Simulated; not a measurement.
# Re4Co4B4, r2SCAN: a self-consistent calculation at fixed positions

Program: an electronic-structure code (development build), plane waves with its own PAW datasets. The cell is disordered. It was generated, and needn't be a real material.

## Input

Lengths are in Å, energies in eV and positions fractional. Keys for the starting density, mixing and convergence are left out.

```yaml
crystal:
  lattice:
    - [4.987187, 0.433404, -0.209879]
    - [0.212556, 4.998312, -0.038311]
    - [-0.503826, -0.339004, 4.834982]
  atoms:
    - { symbol: Re, position: [0.200165, 0.823128, 0.627074] }
    - { symbol: Re, position: [0.463669, 0.014676, 0.086361] }
    - { symbol: Re, position: [0.802475, 0.605672, 0.218094] }
    - { symbol: Re, position: [0.915014, 0.080395, 0.963474] }
    - { symbol: Co, position: [0.431414, 0.455795, 0.927335] }
    - { symbol: Co, position: [0.02473, 0.248731, 0.474748] }
    - { symbol: Co, position: [0.659657, 0.645153, 0.657773] }
    - { symbol: Co, position: [0.471944, 0.214837, 0.538334] }
    - { symbol: B, position: [0.174776, 0.359659, 0.158] }
    - { symbol: B, position: [0.395011, 0.675925, 0.284565] }
    - { symbol: B, position: [0.785544, 0.947691, 0.495451] }
    - { symbol: B, position: [0.09133, 0.676113, 0.977602] }
kpoints:
  mp_grid: { grid: [4, 4, 4], shift: [0.5, 0.0, 0.0] }
magnetization:
  spin_polarized: false
scf:
  occupations: { method: fermi_dirac }
  lower_state_search: "off"
hamiltonian:
  pseudopotentials: { kind: paw }
  xc: r2scan
basis:
  ecutwfc: 500
```

## Result

- Free energy: -64668.8408 eV per cell, -5389.0701 eV per atom (its zero depends on the PAW datasets)
- Energy extrapolated to zero smearing: -64668.7010 eV per cell
- Valence electrons: 140
- k-points at the start of the run: 32
- Spin: not polarised

Electrons near each atom are the smooth valence density's integral over a sphere (radii in Å: Re 1.40, Co 1.39, B 1.15). The spheres may overlap, only waves up to 11 Å⁻¹ are summed, and the values aren't ionic charges.

| Atom | Electrons |
|---|---|
| Re 1 | 14.48 |
| Re 2 | 14.35 |
| Re 3 | 14.62 |
| Re 4 | 14.22 |
| Co 5 | 18.24 |
| Co 6 | 17.70 |
| Co 7 | 17.70 |
| Co 8 | 17.55 |
| B 9 | 3.71 |
| B 10 | 3.55 |
| B 11 | 3.54 |
| B 12 | 3.63 |

Long-wave Fourier components of the smooth valence density, as its integral over the cell times exp(-iG·r), in electrons:

| h k l | d, Å | Re | Im |
|---|---|---|---|
| 0 1 0 | 4.951 | -3.51 | -7.89 |
| 1 0 0 | 4.918 | -14.0 | 2.32 |
| 0 0 1 | 4.808 | -7.84 | 10.1 |
| 1 1 0 | 3.716 | -0.11 | -9.77 |
| 1 0 -1 | 3.711 | -11.6 | 11.3 |
| 0 1 -1 | 3.564 | 4.85 | 9.86 |
| 0 1 1 | 3.345 | -7.12 | 3.70 |
| 1 -1 0 | 3.299 | 20.1 | -5.69 |
| 1 0 1 | 3.218 | -3.00 | -9.57 |
| 1 1 -1 | 3.188 | 14.3 | -4.82 |
| 1 -1 -1 | 2.790 | 1.99 | -5.40 |
| 1 1 1 | 2.743 | 7.83 | 30.6 |
| 1 -1 1 | 2.656 | 4.44 | 19.7 |
| 0 2 0 | 2.476 | -7.90 | -17.9 |

This state isn't known to be the ground state.
